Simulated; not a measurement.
# O2Pr2Br2, r2SCAN: a self-consistent calculation at fixed positions

Program: an electronic-structure code (development build), plane waves with its own PAW datasets. The cell is a known structure type with other elements put in, at an estimated volume. It was generated, and needn't be a real material.

## Input

Lengths are in Å, energies in eV and positions fractional. Keys for the starting density, mixing and convergence are left out.

```yaml
crystal:
  lattice:
    - [4.004656, 0.0, 0.0]
    - [0.0, 4.004656, 0.0]
    - [0.0, 0.0, 9.087831]
  atoms:
    - { symbol: O, position: [0.0, 0.0, 0.0] }
    - { symbol: O, position: [0.5, 0.5, 0.0] }
    - { symbol: Pr, position: [0.0, 0.5, 0.1311] }
    - { symbol: Pr, position: [0.5, 0.0, 0.8689] }
    - { symbol: Br, position: [0.0, 0.5, 0.6699] }
    - { symbol: Br, position: [0.5, 0.0, 0.3301] }
kpoints:
  mp_grid: { grid: [5, 5, 2], shift: [0.5, 0.5, 0.0] }
magnetization:
  spin_polarized: false
scf:
  occupations: { method: fermi_dirac }
  lower_state_search: standard
hamiltonian:
  pseudopotentials: { kind: paw }
  xc: r2scan
basis:
  ecutwfc: 500
```

## Result

- Free energy: -20631.1191 eV per cell, -3438.5199 eV per atom (its zero depends on the PAW datasets)
- Energy extrapolated to zero smearing: -20630.7793 eV per cell
- Valence electrons: 52
- k-points at the start of the run: 26 (the crystal's symmetry wasn't imposed)
- Spin: not polarised

Electrons near each atom are the smooth valence density's integral over a sphere (radii in Å: O 0.95, Pr 1.40, Br 1.40). The spheres may overlap, only waves up to 11 Å⁻¹ are summed, and the values aren't ionic charges.

| Atom | Electrons |
|---|---|
| O 1 | 5.76 |
| O 2 | 5.76 |
| Pr 3 | 10.42 |
| Pr 4 | 10.42 |
| Br 5 | 6.08 |
| Br 6 | 6.08 |

Long-wave Fourier components of the smooth valence density, as its integral over the cell times exp(-iG·r), in electrons:

| h k l | d, Å | Re | Im |
|---|---|---|---|
| 0 0 1 | 9.088 | 21.2 | 0.00 |
| 0 0 2 | 4.544 | 4.49 | 0.00 |
| 0 1 1 | 3.665 | 0.00 | 3.45 |
| 0 1 -1 | 3.665 | 0.00 | -3.45 |
| 1 0 1 | 3.665 | 0.00 | -3.43 |
| 1 0 -1 | 3.665 | 0.00 | 3.43 |
| 0 0 3 | 3.029 | 5.99 | 0.00 |
| 0 1 2 | 3.004 | 0.00 | 16.1 |
| 0 1 -2 | 3.004 | 0.00 | -16.1 |
| 1 0 2 | 3.004 | 0.00 | -16.1 |
| 1 0 -2 | 3.004 | 0.00 | 16.1 |
| 1 1 0 | 2.832 | -6.58 | 0.00 |
| 1 -1 0 | 2.832 | -6.58 | 0.00 |
| 1 1 1 | 2.704 | 4.12 | 0.00 |

This state isn't known to be the ground state.
